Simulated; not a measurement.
# Sm2S4Rb2, PBEsol: a self-consistent calculation at fixed positions

Program: an electronic-structure code (development build), plane waves with its own PAW datasets. The cell matches entry 4030794 of the Crystallography Open Database, at 0.998 times its volume per atom.

## Input

Lengths are in Å, energies in eV and positions fractional. Keys for the starting density, mixing and convergence are left out.

```yaml
crystal:
  lattice:
    - [0.0, 2.39057588, 15.24451357]
    - [-2.07030132, -1.19528794, 15.24451357]
    - [2.07030132, -1.19528794, 15.24451357]
  atoms:
    - { symbol: Sm, position: [0.25, 0.25, 0.25], spin: 5.0 }
    - { symbol: Sm, position: [0.75, 0.75, 0.75], spin: -5.0 }
    - { symbol: S, position: [0.11605, 0.11605, 0.11605], spin: 0.0 }
    - { symbol: S, position: [0.61605, 0.61605, 0.61605], spin: 0.0 }
    - { symbol: S, position: [0.38395, 0.38395, 0.38395], spin: 0.0 }
    - { symbol: S, position: [0.88395, 0.88395, 0.88395], spin: 0.0 }
    - { symbol: Rb, position: [0.0, 0.0, 0.0], spin: 0.0 }
    - { symbol: Rb, position: [0.5, 0.5, 0.5], spin: 0.0 }
kpoints:
  mp_grid: { grid: [5, 5, 5], shift: [0.0, 0.0, 0.0] }
magnetization:
  spin_polarized: true
scf:
  occupations: { method: fermi_dirac, width: 0.0228 }
hamiltonian:
  pseudopotentials: { kind: paw }
  xc: pbesol
basis:
  ecutwfc: 420
```

## Result

- Free energy: -26276.6199 eV per cell, -3284.5775 eV per atom (its zero depends on the PAW datasets)
- Energy extrapolated to zero smearing: -26276.6056 eV per cell
- Valence electrons: 74
- k-points at the start of the run: 19
- Spin: collinear
- Total spin moment of the cell: about 0.0 μB

Electrons near each atom are the smooth valence density's integral over a sphere (radii in Å: Sm 1.40, S 1.32, Rb 1.40). The spheres may overlap, only waves up to 11 Å⁻¹ are summed, and the values aren't ionic charges. The spin moments are the program's own, from other spheres that don't overlap.

| Atom | Electrons | Spin moment, μB |
|---|---|---|
| Sm 1 | 13.68 | 5.26 |
| Sm 2 | 13.68 | -5.26 |
| S 3 | 5.31 | 0.15 |
| S 4 | 5.31 | -0.15 |
| S 5 | 5.31 | 0.15 |
| S 6 | 5.31 | -0.15 |
| Rb 7 | 7.47 | 0.00 |
| Rb 8 | 7.47 | 0.00 |

Long-wave Fourier components of the smooth valence density, as its integral over the cell times exp(-iG·r), in electrons:

| h k l | d, Å | Re | Im |
|---|---|---|---|
| 2 2 2 | 7.622 | -20.1 | 0.00 |
| 4 4 4 | 3.811 | 20.1 | 0.00 |
| 1 1 0 | 3.543 | -8.27 | 0.00 |
| 1 0 1 | 3.543 | -8.27 | 0.00 |
| 0 1 1 | 3.543 | -8.27 | 0.00 |
| 1 2 1 | 3.421 | 16.4 | 0.00 |
| 2 1 1 | 3.421 | 16.4 | 0.00 |
| 1 1 2 | 3.421 | 16.4 | 0.00 |
| 3 3 2 | 3.038 | 35.9 | 0.00 |
| 3 2 3 | 3.038 | 35.9 | 0.00 |
| 2 3 3 | 3.038 | 35.9 | 0.00 |
| 3 4 3 | 2.822 | -3.64 | 0.00 |
| 4 3 3 | 2.822 | -3.64 | 0.00 |
| 3 3 4 | 2.822 | -3.64 | 0.00 |

This state isn't known to be the ground state. An open f shell has many self-consistent states, and a run often ends in a higher one.
